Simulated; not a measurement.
# Bi2O2Ca2, ωPBEh: a self-consistent calculation at fixed positions

Program: an electronic-structure code (development build), plane waves with its own PAW datasets. The cell is a known structure type with other elements put in, at an estimated volume. It was generated, and needn't be a real material.

## Input

Lengths are in Å, energies in eV and positions fractional. Keys for the starting density, mixing and convergence are left out.

```yaml
crystal:
  lattice:
    - [3.928338, 0.0, 0.0]
    - [0.0, 3.928338, 0.0]
    - [0.0, 0.0, 7.442636]
  atoms:
    - { symbol: Bi, position: [0.0, 0.5, 0.171] }
    - { symbol: Bi, position: [0.5, 0.0, 0.829] }
    - { symbol: O, position: [0.0, 0.0, 0.0] }
    - { symbol: O, position: [0.5, 0.5, 0.0] }
    - { symbol: Ca, position: [0.0, 0.5, 0.65] }
    - { symbol: Ca, position: [0.5, 0.0, 0.35] }
kpoints:
  mp_grid: { grid: [3, 3, 2], shift: [0, 0, 0] }
magnetization:
  spin_polarized: false
scf:
  occupations: { method: gaussian, width: 0.2876 }
hamiltonian:
  pseudopotentials: { kind: paw }
  xc: wpbeh
basis:
  ecutwfc: 420
```

## Result

The hybrid ran on the mesh above. Its free energy and density were then corrected to a 5×5×3 mesh, by adding the change that a PBE run showed between the two meshes.

- Free energy: -29542.8767 eV per cell, -4923.8128 eV per atom (its zero depends on the PAW datasets)
- Valence electrons: 62
- k-points at the start of the run: 6
- Spin: not polarised

Electrons near each atom are the smooth valence density's integral over a sphere (radii in Å: Bi 1.40, O 0.95, Ca 1.40). The spheres may overlap, only waves up to 11 Å⁻¹ are summed, and the values aren't ionic charges.

| Atom | Electrons |
|---|---|
| Bi 1 | 12.87 |
| Bi 2 | 12.87 |
| O 3 | 5.65 |
| O 4 | 5.65 |
| Ca 5 | 8.54 |
| Ca 6 | 8.54 |

Long-wave Fourier components of the smooth valence density, as its integral over the cell times exp(-iG·r), in electrons:

| h k l | d, Å | Re | Im |
|---|---|---|---|
| 0 0 1 | 7.443 | 13.6 | 0.00 |
| 0 0 2 | 3.721 | -4.62 | 0.00 |
| 0 1 1 | 3.474 | 0.00 | 5.90 |
| 0 1 -1 | 3.474 | 0.00 | -5.90 |
| 1 0 1 | 3.474 | 0.00 | -5.90 |
| 1 0 -1 | 3.474 | 0.00 | 5.90 |
| 1 1 0 | 2.778 | -16.1 | 0.00 |
| 1 -1 0 | 2.778 | -16.1 | 0.00 |
| 0 1 2 | 2.702 | 0.00 | 21.3 |
| 0 1 -2 | 2.702 | 0.00 | -21.3 |
| 1 0 2 | 2.702 | 0.00 | -21.3 |
| 1 0 -2 | 2.702 | 0.00 | 21.3 |
| 1 1 1 | 2.602 | 7.47 | 0.00 |
| 1 1 -1 | 2.602 | 7.47 | 0.00 |

This state isn't known to be the ground state.
